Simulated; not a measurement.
# Tl2Ga2Se4, a composed functional: a self-consistent calculation at fixed positions

Program: an electronic-structure code (development build), plane waves with its own PAW datasets. The cell is strained, with displaced atoms. It was generated, and needn't be a real material.

## Input

Lengths are in Å, energies in eV and positions fractional. Keys for the starting density, mixing and convergence are left out.

```yaml
crystal:
  lattice:
    - [0.038029, -0.023013, 6.62533]
    - [4.089555, -4.091092, 3.350967]
    - [4.094904, 4.13447, -3.303243]
  atoms:
    - { symbol: Tl, position: [0.294145, 0.978451, 0.02028] }
    - { symbol: Tl, position: [0.718626, 0.015492, 0.976174] }
    - { symbol: Ga, position: [0.710681, 0.543186, 0.548666] }
    - { symbol: Ga, position: [0.226731, 0.543305, 0.510233] }
    - { symbol: Se, position: [0.66983, 0.500396, 0.815391] }
    - { symbol: Se, position: [0.142586, 0.189277, 0.482269] }
    - { symbol: Se, position: [0.337609, 0.534116, 0.18446] }
    - { symbol: Se, position: [0.862926, 0.822108, 0.535977] }
kpoints:
  mp_grid: { grid: [2, 2, 2], shift: [0, 0, 0] }
magnetization:
  spin_polarized: false
scf:
  occupations: { method: cold, width: 0.2652 }
hamiltonian:
  pseudopotentials: { kind: paw }
  xc: { exchange: pbe, correlation: pbe, exx: { coeff: 0.22 } }
basis:
  ecutwfc: 420
```

## Result

The hybrid ran on the mesh above. Its free energy and density were then corrected to a 4×3×3 mesh, by adding the change that a PBE run showed between the two meshes.

- Free energy: -52340.4951 eV per cell, -6542.5619 eV per atom (its zero depends on the PAW datasets)
- Valence electrons: 116
- k-points at the start of the run: 8
- Spin: not polarised

Electrons near each atom are the smooth valence density's integral over a sphere (radii in Å: Tl 1.40, Ga 1.40, Se 1.40). The spheres may overlap, only waves up to 11 Å⁻¹ are summed, and the values aren't ionic charges.

| Atom | Electrons |
|---|---|
| Tl 1 | 11.14 |
| Tl 2 | 11.14 |
| Ga 3 | 12.35 |
| Ga 4 | 12.05 |
| Se 5 | 15.34 |
| Se 6 | 14.90 |
| Se 7 | 15.00 |
| Se 8 | 15.12 |

Long-wave Fourier components of the smooth valence density, as its integral over the cell times exp(-iG·r), in electrons:

| h k l | d, Å | Re | Im |
|---|---|---|---|
| 0 0 1 | 5.824 | -18.1 | 5.97 |
| 0 1 0 | 5.763 | -17.6 | 9.09 |
| 1 1 0 | 5.179 | 2.58 | -1.57 |
| 1 1 -1 | 5.172 | -0.89 | 1.57 |
| 1 0 0 | 5.136 | -2.07 | -0.09 |
| 1 0 -1 | 5.120 | 4.00 | 0.57 |
| 0 1 -1 | 4.101 | 18.9 | -0.36 |
| 0 1 1 | 4.092 | 14.5 | -6.25 |
| 2 1 -1 | 3.312 | 13.9 | -8.46 |
| 1 1 1 | 3.225 | 26.0 | -3.98 |
| 1 1 -2 | 3.220 | -31.3 | 3.55 |
| 1 0 1 | 3.217 | -46.6 | 1.91 |
| 1 2 -1 | 3.213 | 36.4 | -3.41 |
| 1 2 0 | 3.213 | -38.5 | 6.06 |

This state isn't known to be the ground state.
